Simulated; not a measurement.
# Rb4Cl4S4, r2SCAN: a self-consistent calculation at fixed positions

Program: an electronic-structure code (development build), plane waves with its own PAW datasets. The cell is a known structure type with other elements put in, at an estimated volume. It was generated, and needn't be a real material.

## Input

Lengths are in Å, energies in eV and positions fractional. Keys for the starting density, mixing and convergence are left out.

```yaml
crystal:
  lattice:
    - [7.985838, 0.0, 0.0]
    - [0.0, 10.236392, 0.0]
    - [0.0, 0.0, 4.148487]
  atoms:
    - { symbol: Rb, position: [0.14, 0.138, 0.25] }
    - { symbol: Rb, position: [0.86, 0.862, 0.75] }
    - { symbol: Rb, position: [0.64, 0.362, 0.25] }
    - { symbol: Rb, position: [0.36, 0.638, 0.75] }
    - { symbol: Cl, position: [0.5, 0.79, 0.25] }
    - { symbol: Cl, position: [0.5, 0.21, 0.75] }
    - { symbol: Cl, position: [0.0, 0.71, 0.25] }
    - { symbol: Cl, position: [0.0, 0.29, 0.75] }
    - { symbol: S, position: [0.77, 0.04, 0.25] }
    - { symbol: S, position: [0.23, 0.96, 0.75] }
    - { symbol: S, position: [0.27, 0.46, 0.25] }
    - { symbol: S, position: [0.73, 0.54, 0.75] }
kpoints:
  mp_grid: { grid: [3, 2, 4], shift: [0.5, 0.5, 0.0] }
magnetization:
  spin_polarized: false
scf:
  occupations: { method: fermi_dirac, width: 0.0722 }
  lower_state_search: "off"
hamiltonian:
  pseudopotentials: { kind: paw }
  xc: r2scan
basis:
  ecutwfc: 500
```

## Result

- Free energy: -21068.8911 eV per cell, -1755.7409 eV per atom (its zero depends on the PAW datasets)
- Energy extrapolated to zero smearing: -21068.5885 eV per cell
- Valence electrons: 88
- k-points at the start of the run: 6
- Spin: not polarised

Electrons near each atom are the smooth valence density's integral over a sphere (radii in Å: Rb 1.40, Cl 1.28, S 1.32). The spheres may overlap, only waves up to 11 Å⁻¹ are summed, and the values aren't ionic charges.

| Atom | Electrons |
|---|---|
| Rb 1 | 7.58 |
| Rb 2 | 7.58 |
| Rb 3 | 7.58 |
| Rb 4 | 7.58 |
| Cl 5 | 6.10 |
| Cl 6 | 6.10 |
| Cl 7 | 6.10 |
| Cl 8 | 6.10 |
| S 9 | 4.93 |
| S 10 | 4.93 |
| S 11 | 4.93 |
| S 12 | 4.93 |

Long-wave Fourier components of the smooth valence density, as its integral over the cell times exp(-iG·r), in electrons:

| h k l | d, Å | Re | Im |
|---|---|---|---|
| 1 1 0 | 6.296 | 8.32 | 0.00 |
| 1 -1 0 | 6.296 | 8.32 | 0.00 |
| 0 2 0 | 5.118 | -8.09 | 0.00 |
| 1 2 0 | 4.309 | -10.4 | 0.00 |
| 1 -2 0 | 4.309 | 10.4 | 0.00 |
| 2 0 0 | 3.993 | 0.61 | 0.00 |
| 0 1 1 | 3.845 | -2.07 | 0.00 |
| 0 1 -1 | 3.845 | 2.07 | 0.00 |
| 2 1 0 | 3.720 | -15.0 | 0.00 |
| 2 -1 0 | 3.720 | 15.0 | 0.00 |
| 1 1 1 | 3.464 | 2.34 | 0.00 |
| 1 1 -1 | 3.464 | -2.34 | 0.00 |
| 1 -1 1 | 3.464 | 2.34 | 0.00 |
| 1 -1 -1 | 3.464 | -2.34 | 0.00 |

This state isn't known to be the ground state.
